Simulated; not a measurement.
# Ru2O4, PBE: a self-consistent calculation at fixed positions

Program: an electronic-structure code (development build), plane waves with its own PAW datasets. The cell is strained, with displaced atoms. It was generated, and needn't be a real material.

## Input

Lengths are in Å, energies in eV and positions fractional. Keys for the starting density, mixing and convergence are left out.

```yaml
crystal:
  lattice:
    - [4.533009, -0.010749, -0.000467]
    - [-0.010749, 4.533998, 0.00225]
    - [-0.000323, 0.001556, 3.132851]
  atoms:
    - { symbol: Ru, position: [0.003133, 0.038924, 0.967853], spin: 2, spin_axis: [-0.07889, -0.71569, -0.69395] }
    - { symbol: Ru, position: [0.482014, 0.499511, 0.468998], spin: 2, spin_axis: [0.34156, -0.11505, 0.93279] }
    - { symbol: O, position: [0.350811, 0.316125, 0.022813] }
    - { symbol: O, position: [0.172524, 0.866532, 0.488656] }
    - { symbol: O, position: [0.664344, 0.707845, 0.97452] }
    - { symbol: O, position: [0.803288, 0.194929, 0.484825] }
kpoints:
  mp_grid: { grid: [4, 4, 6], shift: [0.0, 0.0, 0.5] }
magnetization:
  noncollinear: true
  spin_orbit: false
scf:
  occupations: { method: gaussian, width: 0.0699 }
hamiltonian:
  pseudopotentials: { kind: paw }
  xc: pbe
basis:
  ecutwfc: 420
```

## Result

- Free energy: -14021.8420 eV per cell, -2336.9737 eV per atom (its zero depends on the PAW datasets)
- Energy extrapolated to zero smearing: -14021.8385 eV per cell
- Valence electrons: 56
- k-points at the start of the run: 48
- Spin: spinor wavefunctions, with every site's spin moment under 0.01 μB

Electrons near each atom are the smooth valence density's integral over a sphere (radii in Å: Ru 1.40, O 0.95). The spheres may overlap, only waves up to 11 Å⁻¹ are summed, and the values aren't ionic charges.

| Atom | Electrons |
|---|---|
| Ru 1 | 15.90 |
| Ru 2 | 16.00 |
| O 3 | 5.86 |
| O 4 | 5.74 |
| O 5 | 5.66 |
| O 6 | 5.75 |

Long-wave Fourier components of the smooth valence density, as the integral over the cell of the density times exp(-iG·r), in electrons:

| h k l | d, Å | Re | Im |
|---|---|---|---|
| 0 1 0 | 4.534 | 1.45 | -3.75 |
| 1 0 0 | 4.533 | -1.54 | -1.00 |
| 1 -1 0 | 3.213 | 23.5 | 2.15 |
| 1 1 0 | 3.198 | 23.1 | -1.91 |
| 0 0 1 | 3.133 | -0.09 | -0.61 |
| 0 1 1 | 2.579 | 8.38 | 1.98 |
| 1 0 -1 | 2.578 | 9.58 | -2.25 |
| 1 0 1 | 2.577 | 7.54 | 3.69 |
| 0 1 -1 | 2.576 | 10.1 | -3.86 |
| 0 2 0 | 2.267 | 4.79 | -1.17 |
| 2 0 0 | 2.267 | 6.45 | 0.84 |
| 1 -1 -1 | 2.244 | 10.7 | 1.65 |
| 1 -1 1 | 2.242 | 9.80 | 2.37 |
| 1 1 1 | 2.239 | -9.66 | -1.95 |

This state isn't known to be the ground state.
